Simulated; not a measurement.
# Sb2Mg2Cu2, r2SCAN: a self-consistent calculation at fixed positions

Program: an electronic-structure code (development build), plane waves with its own PAW datasets. The cell is a slab in vacuum. It was generated, and needn't be a real material.

## Input

Lengths are in Å, energies in eV and positions fractional. Keys for the starting density, mixing and convergence are left out.

```yaml
crystal:
  lattice:
    - [4.5037, 0.0, 0.0]
    - [2.226749, -3.865063, 0.0]
    - [0.0, 0.0, 23.79034981]
  atoms:
    - { symbol: Sb, position: [0.22284, 0.320289, 0.47795264], spin: 0.0 }
    - { symbol: Sb, position: [0.574786, 0.70908, 0.64271227], spin: 0.0 }
    - { symbol: Mg, position: [0.659077, 0.586289, 0.39971127], spin: 0.0 }
    - { symbol: Mg, position: [0.926546, 0.955605, 0.54844889], spin: 0.0 }
    - { symbol: Cu, position: [0.268512, 0.1997, 0.35728773], spin: 1.0 }
    - { symbol: Cu, position: [0.579884, 0.696493, 0.51396801], spin: -1.0 }
kpoints:
  mp_grid: { grid: [5, 5, 1], shift: [0.5, 0.0, 0.0] }
magnetization:
  spin_polarized: true
scf:
  occupations: { method: fermi_dirac, width: 0.0269 }
hamiltonian:
  pseudopotentials: { kind: paw }
  xc: r2scan
efield:
  axis: 3
  dipole_correction: true
basis:
  ecutwfc: 500
```

## Result

- Free energy: -30110.6306 eV per cell, -5018.4384 eV per atom (its zero depends on the PAW datasets)
- Energy extrapolated to zero smearing: -30110.6275 eV per cell
- Valence electrons: 88
- k-points at the start of the run: 13
- Spin: collinear
- Total spin moment of the cell: about -0.8 μB

Electrons near each atom are the smooth valence density's integral over a sphere (radii in Å: Sb 1.40, Mg 1.40, Cu 1.40). The spheres may overlap, only waves up to 11 Å⁻¹ are summed, and the values aren't ionic charges. The spin moments are the program's own, from other spheres that don't overlap.

| Atom | Electrons | Spin moment, μB |
|---|---|---|
| Sb 1 | 13.18 | -0.04 |
| Sb 2 | 12.83 | -0.26 |
| Mg 3 | 8.86 | -0.01 |
| Mg 4 | 8.83 | 0.00 |
| Cu 5 | 18.17 | -0.05 |
| Cu 6 | 18.58 | -0.02 |

Long-wave Fourier components of the smooth valence density, as its integral over the cell times exp(-iG·r), in electrons:

| h k l | d, Å | Re | Im |
|---|---|---|---|
| 0 0 1 | 23.790 | -72.1 | -6.43 |
| 0 0 2 | 11.895 | 35.7 | 8.48 |
| 0 0 3 | 7.930 | -4.17 | -4.22 |
| 0 0 4 | 5.948 | -4.13 | -4.53 |
| 0 0 5 | 4.758 | -9.90 | 13.1 |
| 0 0 6 | 3.965 | 29.5 | -16.8 |
| 1 0 0 | 3.902 | -20.9 | -3.91 |
| 1 1 0 | 3.880 | -25.0 | -29.1 |
| 0 1 0 | 3.865 | -6.71 | 6.79 |
| 1 0 1 | 3.851 | 0.59 | -1.72 |
| 1 0 -1 | 3.851 | 31.4 | 3.88 |
| 1 1 1 | 3.830 | 19.4 | 35.8 |
| 1 1 -1 | 3.830 | 17.2 | 9.38 |
| 0 1 1 | 3.815 | -14.1 | -7.47 |

This state isn't known to be the ground state.
